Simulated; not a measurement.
# Sc2Se2Si2, a composed functional: a self-consistent calculation at fixed positions

Program: an electronic-structure code (development build), plane waves with its own PAW datasets. The cell is a known structure type with other elements put in, at an estimated volume. It was generated, and needn't be a real material.

## Input

Lengths are in Å, energies in eV and positions fractional. Keys for the starting density, mixing and convergence are left out.

```yaml
crystal:
  lattice:
    - [4.452908, 0.0, 0.0]
    - [-2.226454, 3.856332, 0.0]
    - [0.0, 0.0, 7.192102]
  atoms:
    - { symbol: Sc, position: [0.0, 0.0, 0.5] }
    - { symbol: Se, position: [0.6667, 0.3333, 0.2158] }
    - { symbol: Se, position: [0.6666, 0.3333, 0.7842] }
    - { symbol: Sc, position: [0.0, 0.0, 0.0] }
    - { symbol: Si, position: [0.3333, 0.6667, 0.297] }
    - { symbol: Si, position: [0.3334, 0.6667, 0.703] }
kpoints:
  mp_grid: { grid: [5, 5, 3], shift: [0.0, 0.0, 0.0] }
magnetization:
  spin_polarized: false
scf:
  occupations: { method: fermi_dirac }
  lower_state_search: "off"
hamiltonian:
  pseudopotentials: { kind: paw }
  xc:
    exchange: { pbe: { weight: 1.0, kappa: 0.879, mu: 0.2696 } }
    correlation: { pbe: { weight: 1.0, beta: 0.0383 } }
basis:
  ecutwfc: 420
```

## Result

- Free energy: -16617.3537 eV per cell, -2769.5590 eV per atom (its zero depends on the PAW datasets)
- Energy extrapolated to zero smearing: -16617.2810 eV per cell
- Valence electrons: 62
- k-points at the start of the run: 24
- Spin: not polarised

Electrons near each atom are the smooth valence density's integral over a sphere (radii in Å: Sc 1.40, Se 1.40, Si 1.40). The spheres may overlap, only waves up to 11 Å⁻¹ are summed, and the values aren't ionic charges.

| Atom | Electrons |
|---|---|
| Sc 1 | 9.46 |
| Se 2 | 15.08 |
| Se 3 | 15.08 |
| Sc 4 | 9.38 |
| Si 5 | 3.23 |
| Si 6 | 3.23 |

Long-wave Fourier components of the smooth valence density, as its integral over the cell times exp(-iG·r), in electrons:

| h k l | d, Å | Re | Im |
|---|---|---|---|
| 0 0 1 | 7.192 | 4.42 | 0.00 |
| 0 1 0 | 3.856 | 0.78 | -18.3 |
| 1 0 0 | 3.856 | 0.77 | 18.3 |
| 1 -1 0 | 3.856 | 0.77 | -18.3 |
| 0 0 2 | 3.596 | -10.2 | 0.00 |
| 0 1 1 | 3.399 | -2.09 | -5.07 |
| 0 1 -1 | 3.399 | -2.09 | -5.07 |
| 1 0 1 | 3.399 | -2.09 | 5.06 |
| 1 0 -1 | 3.399 | -2.09 | 5.08 |
| 1 -1 1 | 3.399 | -2.09 | -5.06 |
| 1 -1 -1 | 3.399 | -2.09 | -5.08 |
| 0 1 2 | 2.630 | 20.7 | 14.7 |
| 0 1 -2 | 2.630 | 20.7 | 14.7 |
| 1 0 2 | 2.630 | 20.7 | -14.7 |

This state isn't known to be the ground state.
